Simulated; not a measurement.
# TbHg2ClI4, PBE: a self-consistent calculation at fixed positions

Program: an electronic-structure code (development build), plane waves with its own PAW datasets. The cell is a known structure type with other elements put in, then strained and with its atoms displaced. It was generated, and needn't be a real material.

## Input

Lengths are in Å, energies in eV and positions fractional. Keys for the starting density, mixing and convergence are left out.

```yaml
crystal:
  lattice:
    - [4.686282, 0.010522, 0.004869]
    - [0.010522, 4.647153, 0.014596]
    - [0.011236, 0.033679, 10.737861]
  atoms:
    - { symbol: Tb, position: [0.040294, 0.984375, 0.991647] }
    - { symbol: Hg, position: [0.537688, 0.524011, 0.722204] }
    - { symbol: Hg, position: [0.518393, 0.490635, 0.279223] }
    - { symbol: Cl, position: [0.96142, 0.033286, 0.514748] }
    - { symbol: I, position: [0.536916, 0.018457, 0.836988] }
    - { symbol: I, position: [0.997026, 0.483511, 0.836647] }
    - { symbol: I, position: [0.520491, 0.016684, 0.158381] }
    - { symbol: I, position: [0.02484, 0.495528, 0.141263] }
kpoints:
  mp_grid: { grid: [4, 4, 2], shift: [0.0, 0.0, 0.5] }
magnetization:
  spin_polarized: false
scf:
  occupations: { method: fermi_dirac }
  lower_state_search: "off"
hamiltonian:
  pseudopotentials: { kind: paw }
  xc: pbe
basis:
  ecutwfc: 420
```

## Result

- Free energy: -68693.3414 eV per cell, -8586.6677 eV per atom (its zero depends on the PAW datasets)
- Energy extrapolated to zero smearing: -68692.9892 eV per cell
- Valence electrons: 134
- k-points at the start of the run: 16
- Spin: not polarised

Electrons near each atom are the smooth valence density's integral over a sphere (radii in Å: Tb 1.40, Hg 1.40, Cl 1.28, I 1.40). The spheres may overlap, only waves up to 11 Å⁻¹ are summed, and the values aren't ionic charges.

| Atom | Electrons |
|---|---|
| Tb 1 | 17.28 |
| Hg 2 | 18.84 |
| Hg 3 | 18.73 |
| Cl 4 | 6.09 |
| I 5 | 15.39 |
| I 6 | 15.42 |
| I 7 | 15.35 |
| I 8 | 15.36 |

Long-wave Fourier components of the smooth valence density, as its integral over the cell times exp(-iG·r), in electrons:

| h k l | d, Å | Re | Im |
|---|---|---|---|
| 0 0 1 | 10.738 | 40.2 | 3.13 |
| 0 0 2 | 5.369 | -31.6 | -0.81 |
| 1 0 0 | 4.686 | -11.5 | 6.12 |
| 0 1 0 | 4.647 | -11.8 | -2.85 |
| 1 0 1 | 4.298 | 11.1 | -1.88 |
| 1 0 -1 | 4.292 | 20.3 | -7.20 |
| 0 1 1 | 4.275 | 11.5 | 0.44 |
| 0 1 -1 | 4.255 | 15.8 | -0.75 |
| 0 0 3 | 3.579 | -21.6 | -2.51 |
| 1 0 2 | 3.534 | 43.0 | -8.65 |
| 1 0 -2 | 3.527 | 46.6 | -8.13 |
| 0 1 2 | 3.525 | 42.5 | 2.00 |
| 0 1 -2 | 3.503 | 39.3 | -0.25 |
| 1 1 0 | 3.307 | -0.44 | -1.32 |

This state isn't known to be the ground state.
